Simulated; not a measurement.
# Gd2Mn2Si2, a composed functional: a self-consistent calculation at fixed positions

Program: an electronic-structure code (development build), plane waves with its own PAW datasets. The cell is a slab in vacuum. It was generated, and needn't be a real material.

## Input

Lengths are in Å, energies in eV and positions fractional. Keys for the starting density, mixing and convergence are left out.

```yaml
crystal:
  lattice:
    - [3.96996, 0.0, 0.0]
    - [0.037873, 7.222003, 0.0]
    - [0.0, 0.0, 13.06191]
  atoms:
    - { symbol: Gd, position: [0.267839, 0.657282, 0.233148], spin: 7.0 }
    - { symbol: Gd, position: [0.749771, 0.337728, 0.076414], spin: 7.0 }
    - { symbol: Mn, position: [0.248253, 9.9e-05, 0.079735], spin: 4.5 }
    - { symbol: Mn, position: [0.745617, 0.987912, 0.236199], spin: 4.5 }
    - { symbol: Si, position: [0.248258, 0.215156, 0.232249] }
    - { symbol: Si, position: [0.74785, 0.774885, 0.078719] }
kpoints:
  mp_grid: { grid: [5, 3, 1], shift: [0.0, 0.0, 0.0] }
magnetization:
  spin_polarized: true
scf:
  occupations: { method: methfessel_paxton, width: 0.1763 }
hamiltonian:
  pseudopotentials: { kind: paw }
  xc: { exchange: r2scan, correlation: pbe }
basis:
  ecutwfc: 500
```

## Result

- Free energy: -27772.6382 eV per cell, -4628.7730 eV per atom (its zero depends on the PAW datasets)
- Energy extrapolated to zero smearing: -27772.6369 eV per cell
- Valence electrons: 74
- k-points at the start of the run: 8
- Spin: collinear
- Total spin moment of the cell: about 7.7 μB

Electrons near each atom are the smooth valence density's integral over a sphere (radii in Å: Gd 1.40, Mn 1.40, Si 1.40). The spheres may overlap, only waves up to 11 Å⁻¹ are summed, and the values aren't ionic charges. The spin moments are the program's own, from other spheres that don't overlap.

| Atom | Electrons | Spin moment, μB |
|---|---|---|
| Gd 1 | 15.66 | 7.30 |
| Gd 2 | 15.64 | 7.31 |
| Mn 3 | 14.14 | -3.91 |
| Mn 4 | 14.11 | -3.94 |
| Si 5 | 3.29 | 0.05 |
| Si 6 | 3.30 | 0.05 |

Long-wave Fourier components of the smooth valence density, as its integral over the cell times exp(-iG·r), in electrons:

| h k l | d, Å | Re | Im |
|---|---|---|---|
| 0 0 1 | 13.062 | 35.1 | -52.4 |
| 0 1 0 | 7.222 | 12.0 | 0.83 |
| 0 0 2 | 6.531 | -13.8 | -33.5 |
| 0 1 1 | 6.320 | 11.7 | -16.4 |
| 0 1 -1 | 6.320 | -0.55 | 1.10 |
| 0 1 2 | 4.844 | -8.20 | -21.1 |
| 0 1 -2 | 4.844 | 3.00 | -9.76 |
| 0 0 3 | 4.354 | -5.75 | -1.15 |
| 1 0 0 | 3.970 | -1.62 | 0.07 |
| 1 0 1 | 3.798 | -1.42 | 3.28 |
| 1 0 -1 | 3.798 | 1.20 | 0.03 |
| 0 1 3 | 3.729 | -18.7 | -4.42 |
| 0 1 -3 | 3.729 | 16.6 | -3.73 |
| 0 2 0 | 3.611 | 9.11 | 1.18 |

A later search on this cell and these settings reached a state 13 meV per atom lower, so the state above isn't the ground state.
